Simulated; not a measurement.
# Ba4Zn2P4, PBE: a self-consistent calculation at fixed positions

Program: an electronic-structure code (development build), plane waves with its own PAW datasets. The cell is disordered. It was generated, and needn't be a real material.

## Input

Lengths are in Å, energies in eV and positions fractional. Keys for the starting density, mixing and convergence are left out.

```yaml
crystal:
  lattice:
    - [6.471236, -1.121361, 1.394421]
    - [-0.598389, 6.501481, -0.869572]
    - [-0.90388, 1.166623, 6.885798]
  atoms:
    - { symbol: Ba, position: [0.056474, 0.929925, 0.214951] }
    - { symbol: Ba, position: [0.632652, 0.168962, 0.096605] }
    - { symbol: Ba, position: [0.424934, 0.529945, 0.369967] }
    - { symbol: Ba, position: [0.520721, 0.027968, 0.611369] }
    - { symbol: Zn, position: [0.078436, 0.616023, 0.648213] }
    - { symbol: Zn, position: [0.187639, 0.573187, 0.997382] }
    - { symbol: P, position: [0.929472, 0.916155, 0.689728] }
    - { symbol: P, position: [0.393122, 0.386694, 0.799963] }
    - { symbol: P, position: [0.014863, 0.258539, 0.815634] }
    - { symbol: P, position: [0.613582, 0.722372, 0.95914] }
kpoints:
  mp_grid: { grid: [3, 3, 3], shift: [0.5, 0.0, 0.5] }
magnetization:
  spin_polarized: false
scf:
  occupations: { method: methfessel_paxton, width: 0.0371 }
  lower_state_search: "off"
hamiltonian:
  pseudopotentials: { kind: paw }
  xc: pbe
basis:
  ecutwfc: 420
```

## Result

- Free energy: -33460.0341 eV per cell, -3346.0034 eV per atom (its zero depends on the PAW datasets)
- Energy extrapolated to zero smearing: -33460.0341 eV per cell
- Valence electrons: 84
- k-points at the start of the run: 14
- Spin: not polarised

Electrons near each atom are the smooth valence density's integral over a sphere (radii in Å: Ba 1.40, Zn 1.40, P 1.39). The spheres may overlap, only waves up to 11 Å⁻¹ are summed, and the values aren't ionic charges.

| Atom | Electrons |
|---|---|
| Ba 1 | 7.38 |
| Ba 2 | 7.45 |
| Ba 3 | 7.45 |
| Ba 4 | 7.43 |
| Zn 5 | 11.22 |
| Zn 6 | 11.28 |
| P 7 | 4.34 |
| P 8 | 4.44 |
| P 9 | 4.51 |
| P 10 | 4.26 |

Long-wave Fourier components of the smooth valence density, as its integral over the cell times exp(-iG·r), in electrons:

| h k l | d, Å | Re | Im |
|---|---|---|---|
| 0 0 1 | 7.019 | 6.76 | 9.06 |
| 1 0 0 | 6.431 | 3.01 | -13.3 |
| 0 1 0 | 6.311 | -7.97 | 8.33 |
| 1 -1 0 | 5.319 | -11.2 | 7.52 |
| 1 0 1 | 4.909 | 4.06 | 5.96 |
| 0 1 1 | 4.848 | -5.56 | -7.89 |
| 1 0 -1 | 4.590 | -0.66 | -7.78 |
| 0 1 -1 | 4.552 | -2.23 | 2.33 |
| 1 -1 1 | 4.244 | -4.93 | -1.77 |
| 1 -1 -1 | 4.234 | 1.14 | 15.7 |
| 1 1 0 | 3.977 | 4.39 | 26.9 |
| 1 1 1 | 3.588 | -2.47 | -9.88 |
| 0 0 2 | 3.509 | 1.61 | -11.9 |
| 1 1 -1 | 3.345 | 8.68 | 14.1 |

This state isn't known to be the ground state.
